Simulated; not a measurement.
# Rb3Hg2F7, PBEsol with spin-orbit coupling: a self-consistent calculation at fixed positions

Program: an electronic-structure code (development build), plane waves with its own PAW datasets. The cell is a known structure type with other elements put in, at an estimated volume. It was generated, and needn't be a real material.

## Input

Lengths are in Å, energies in eV and positions fractional. Keys for the starting density, mixing and convergence are left out.

```yaml
crystal:
  lattice:
    - [0.0, 4.346558, 0.0]
    - [4.346558, 0.0, 0.0]
    - [2.173279, 2.173279, -11.332633]
  atoms:
    - { symbol: Rb, position: [0.3149, 0.3149, 0.3702] }
    - { symbol: Rb, position: [0.6851, 0.6851, 0.6298] }
    - { symbol: Rb, position: [0.5, 0.5, 0.0] }
    - { symbol: Hg, position: [0.0964, 0.0964, 0.8072] }
    - { symbol: Hg, position: [0.9036, 0.9036, 0.1928] }
    - { symbol: F, position: [0.1912, 0.1912, 0.6176] }
    - { symbol: F, position: [0.8088, 0.8088, 0.3824] }
    - { symbol: F, position: [0.0949, 0.5949, 0.8102] }
    - { symbol: F, position: [0.5949, 0.0949, 0.8102] }
    - { symbol: F, position: [0.9051, 0.4051, 0.1898] }
    - { symbol: F, position: [0.4051, 0.9051, 0.1898] }
    - { symbol: F, position: [0.0, 0.0, 0.0] }
kpoints:
  mp_grid: { grid: [4, 4, 2], shift: [0.5, 0.5, 0.5] }
magnetization:
  noncollinear: true
  spin_orbit: true
scf:
  occupations: { method: fermi_dirac }
hamiltonian:
  pseudopotentials: { kind: paw_fr }
  xc: pbesol
total_charge: 1
basis:
  ecutwfc: 420
```

## Result

- Free energy: -42681.7341 eV per cell, -3556.8112 eV per atom (its zero depends on the PAW datasets)
- Energy extrapolated to zero smearing: -42681.6518 eV per cell
- Valence electrons: 115
- k-points at the start of the run: 10
- Spin: spinor wavefunctions, with every site's spin moment under 0.01 μB

Electrons near each atom are the smooth valence density's integral over a sphere (radii in Å: Rb 1.40, Hg 1.40, F 0.96). The spheres may overlap, only waves up to 11 Å⁻¹ are summed, and the values aren't ionic charges.

| Atom | Electrons |
|---|---|
| Rb 1 | 7.44 |
| Rb 2 | 7.44 |
| Rb 3 | 7.44 |
| Hg 4 | 18.57 |
| Hg 5 | 18.57 |
| F 6 | 6.63 |
| F 7 | 6.63 |
| F 8 | 6.66 |
| F 9 | 6.66 |
| F 10 | 6.66 |
| F 11 | 6.66 |
| F 12 | 6.64 |

Long-wave Fourier components of the smooth valence density, as its integral over the cell times exp(-iG·r), in electrons:

| h k l | d, Å | Re | Im |
|---|---|---|---|
| 0 0 1 | 11.333 | 17.2 | 0.00 |
| 0 0 2 | 5.666 | -31.0 | 0.00 |
| 0 1 0 | 4.269 | 25.5 | 0.00 |
| 0 1 1 | 4.269 | 25.5 | 0.00 |
| 1 0 0 | 4.269 | 25.5 | 0.00 |
| 1 0 1 | 4.269 | 25.5 | 0.00 |
| 0 0 3 | 3.777 | -20.4 | 0.00 |
| 0 1 2 | 3.768 | -7.20 | 0.00 |
| 0 1 -1 | 3.768 | -7.20 | 0.00 |
| 1 0 2 | 3.768 | -7.20 | 0.00 |
| 1 0 -1 | 3.768 | -7.20 | 0.00 |
| 0 1 3 | 3.137 | -21.4 | 0.00 |
| 0 1 -2 | 3.137 | -21.4 | 0.00 |
| 1 0 3 | 3.137 | -21.4 | 0.00 |

This state isn't known to be the ground state.
